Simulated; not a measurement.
# Al2HgS4, PBE: a self-consistent calculation at fixed positions

Program: an electronic-structure code (development build), plane waves with its own PAW datasets. The cell is a slab in vacuum. It was generated, and needn't be a real material.

## Input

Lengths are in Å, energies in eV and positions fractional. Keys for the starting density, mixing and convergence are left out.

```yaml
crystal:
  lattice:
    - [6.549066, 0.0, 0.0]
    - [1.615348, 6.01243, 0.0]
    - [0.0, 0.0, 19.31875565]
  atoms:
    - { symbol: Al, position: [0.876372, 0.093869, 0.54818585] }
    - { symbol: Hg, position: [0.385135, 0.624955, 0.55527562] }
    - { symbol: Al, position: [0.379781, 0.134982, 0.447666] }
    - { symbol: S, position: [0.034153, 0.25537, 0.45913433] }
    - { symbol: S, position: [0.9647, 0.74613, 0.54758189] }
    - { symbol: S, position: [0.545921, 0.741064, 0.43998693] }
    - { symbol: S, position: [0.520572, 0.195892, 0.56001307] }
kpoints:
  mp_grid: { grid: [3, 3, 1], shift: [0.0, 0.0, 0.0] }
magnetization:
  spin_polarized: false
scf:
  occupations: { method: fermi_dirac, width: 0.1171 }
  lower_state_search: "off"
hamiltonian:
  pseudopotentials: { kind: paw }
  xc: pbe
efield:
  axis: 3
  dipole_correction: true
  amplitude: 0.097
basis:
  ecutwfc: 420
```

## Result

- Free energy: -18497.7176 eV per cell, -2642.5311 eV per atom (its zero depends on the PAW datasets)
- Energy extrapolated to zero smearing: -18497.6981 eV per cell
- Valence electrons: 50
- k-points at the start of the run: 5
- Spin: not polarised

Electrons near each atom are the smooth valence density's integral over a sphere (radii in Å: Al 1.40, Hg 1.40, S 1.32). The spheres may overlap, only waves up to 11 Å⁻¹ are summed, and the values aren't ionic charges.

| Atom | Electrons |
|---|---|
| Al 1 | 2.31 |
| Hg 2 | 18.45 |
| Al 3 | 1.99 |
| S 4 | 5.33 |
| S 5 | 5.27 |
| S 6 | 5.11 |
| S 7 | 5.32 |

Long-wave Fourier components of the smooth valence density, as its integral over the cell times exp(-iG·r), in electrons:

| h k l | d, Å | Re | Im |
|---|---|---|---|
| 0 0 1 | 19.319 | -46.3 | 6.82 |
| 0 0 2 | 9.659 | 36.2 | -12.3 |
| 0 0 3 | 6.440 | -22.5 | 15.6 |
| 1 0 0 | 6.325 | -13.0 | -9.51 |
| 0 1 0 | 6.012 | -8.51 | 10.7 |
| 1 0 1 | 6.011 | 14.7 | 5.29 |
| 1 0 -1 | 6.011 | 8.92 | 12.5 |
| 0 1 1 | 5.741 | 4.53 | -13.2 |
| 0 1 -1 | 5.741 | 11.4 | -6.47 |
| 1 0 2 | 5.291 | -13.8 | -0.49 |
| 1 0 -2 | 5.291 | -3.18 | -13.8 |
| 0 1 2 | 5.104 | 0.03 | 13.7 |
| 0 1 -2 | 5.104 | -12.8 | 1.34 |
| 1 1 0 | 5.063 | 12.3 | -0.64 |

This state isn't known to be the ground state.
